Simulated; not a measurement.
# O16Al8Ca4, a composed functional: a self-consistent calculation at fixed positions

Program: an electronic-structure code (development build), plane waves with its own PAW datasets. The cell is a slab in vacuum. It was generated, and needn't be a real material.

## Input

Lengths are in Å, energies in eV and positions fractional. Keys for the starting density, mixing and convergence are left out.

```yaml
crystal:
  lattice:
    - [5.68042, 0.0, 0.0]
    - [0.124314, 3.938384, 0.0]
    - [0.0, 0.0, 29.63401436]
  atoms:
    - { symbol: O, position: [0.608926, 0.278347, 0.28683255] }
    - { symbol: O, position: [0.323042, 0.232159, 0.51818951] }
    - { symbol: O, position: [0.10219, 0.736422, 0.48738649] }
    - { symbol: O, position: [0.809375, 0.703795, 0.71057468] }
    - { symbol: O, position: [0.117421, 0.218823, 0.28704601] }
    - { symbol: O, position: [0.827844, 0.212005, 0.51215089] }
    - { symbol: O, position: [0.607436, 0.726033, 0.48129952] }
    - { symbol: O, position: [0.295755, 0.720242, 0.71316745] }
    - { symbol: Al, position: [0.080208, 0.233825, 0.47179421] }
    - { symbol: Al, position: [0.803063, 0.212244, 0.70274358] }
    - { symbol: Al, position: [0.619439, 0.738898, 0.29884956] }
    - { symbol: Al, position: [0.333383, 0.710834, 0.52672198] }
    - { symbol: Ca, position: [0.598258, 0.215288, 0.3666162] }
    - { symbol: Ca, position: [0.316749, 0.21936, 0.59663736] }
    - { symbol: Ca, position: [0.115697, 0.731806, 0.4040893] }
    - { symbol: Ca, position: [0.791193, 0.719383, 0.6313496] }
    - { symbol: O, position: [0.340469, 0.24864, 0.43178115] }
    - { symbol: O, position: [0.079247, 0.179748, 0.65896261] }
    - { symbol: O, position: [0.360913, 0.73039, 0.33882543] }
    - { symbol: O, position: [0.081927, 0.722831, 0.56824563] }
    - { symbol: O, position: [0.853477, 0.265611, 0.43157215] }
    - { symbol: O, position: [0.572956, 0.219736, 0.65584773] }
    - { symbol: O, position: [0.865802, 0.750312, 0.34423929] }
    - { symbol: O, position: [0.571746, 0.713508, 0.57130473] }
    - { symbol: Al, position: [0.609692, 0.250207, 0.47029106] }
    - { symbol: Al, position: [0.293844, 0.229593, 0.697535] }
    - { symbol: Al, position: [0.100897, 0.740299, 0.30149141] }
    - { symbol: Al, position: [0.80454, 0.707629, 0.52985993] }
kpoints:
  mp_grid: { grid: [3, 5, 1], shift: [0.0, 0.0, 0.0] }
magnetization:
  spin_polarized: false
scf:
  occupations: { method: cold, width: 0.0115 }
  lower_state_search: "off"
hamiltonian:
  pseudopotentials: { kind: paw }
  xc: { exchange: { b88: 0.62, rpw86: 0.38 }, correlation: pbesol }
efield:
  axis: 3
  dipole_correction: true
basis:
  ecutwfc: 420
```

## Result

- Free energy: -20862.4488 eV per cell, -745.0875 eV per atom (its zero depends on the PAW datasets)
- Energy extrapolated to zero smearing: -20862.4489 eV per cell
- Valence electrons: 160
- k-points at the start of the run: 8
- Spin: not polarised

Electrons near each atom are the smooth valence density's integral over a sphere (radii in Å: O 0.95, Al 1.40, Ca 1.40). The spheres may overlap, only waves up to 11 Å⁻¹ are summed, and the values aren't ionic charges.

| Atom | Electrons |
|---|---|
| O 1 | 5.63 |
| O 2 | 5.86 |
| O 3 | 5.90 |
| O 4 | 5.63 |
| O 5 | 5.57 |
| O 6 | 5.93 |
| O 7 | 5.87 |
| O 8 | 5.55 |
| Al 9 | 4.01 |
| Al 10 | 2.57 |
| Al 11 | 2.83 |
| Al 12 | 3.99 |
| Ca 13 | 8.57 |
| Ca 14 | 8.64 |
| Ca 15 | 8.59 |
| Ca 16 | 8.65 |
| O 17 | 5.79 |
| O 18 | 5.80 |
| O 19 | 5.78 |
| O 20 | 5.77 |
| O 21 | 5.87 |
| O 22 | 5.75 |
| O 23 | 5.77 |
| O 24 | 5.84 |
| Al 25 | 4.01 |
| Al 26 | 3.11 |
| Al 27 | 2.95 |
| Al 28 | 3.62 |

Long-wave Fourier components of the smooth valence density, as its integral over the cell times exp(-iG·r), in electrons:

| h k l | d, Å | Re | Im |
|---|---|---|---|
| 0 0 1 | 29.634 | -109 | -0.06 |
| 0 0 2 | 14.817 | 14.4 | -0.32 |
| 0 0 3 | 9.878 | 28.4 | 0.60 |
| 0 0 4 | 7.409 | -5.42 | -0.06 |
| 0 0 5 | 5.927 | -20.8 | -0.95 |
| 1 0 0 | 5.678 | -0.80 | -1.15 |
| 1 0 1 | 5.576 | -0.53 | 3.52 |
| 1 0 -1 | 5.576 | 0.59 | 0.97 |
| 1 0 2 | 5.302 | 2.13 | -3.97 |
| 1 0 -2 | 5.302 | 1.37 | -5.42 |
| 0 0 6 | 4.939 | 12.3 | 1.50 |
| 1 0 3 | 4.922 | -2.19 | 0.62 |
| 1 0 -3 | 4.922 | -4.24 | 11.3 |
| 1 0 4 | 4.506 | 0.00 | 5.45 |

This state isn't known to be the ground state.
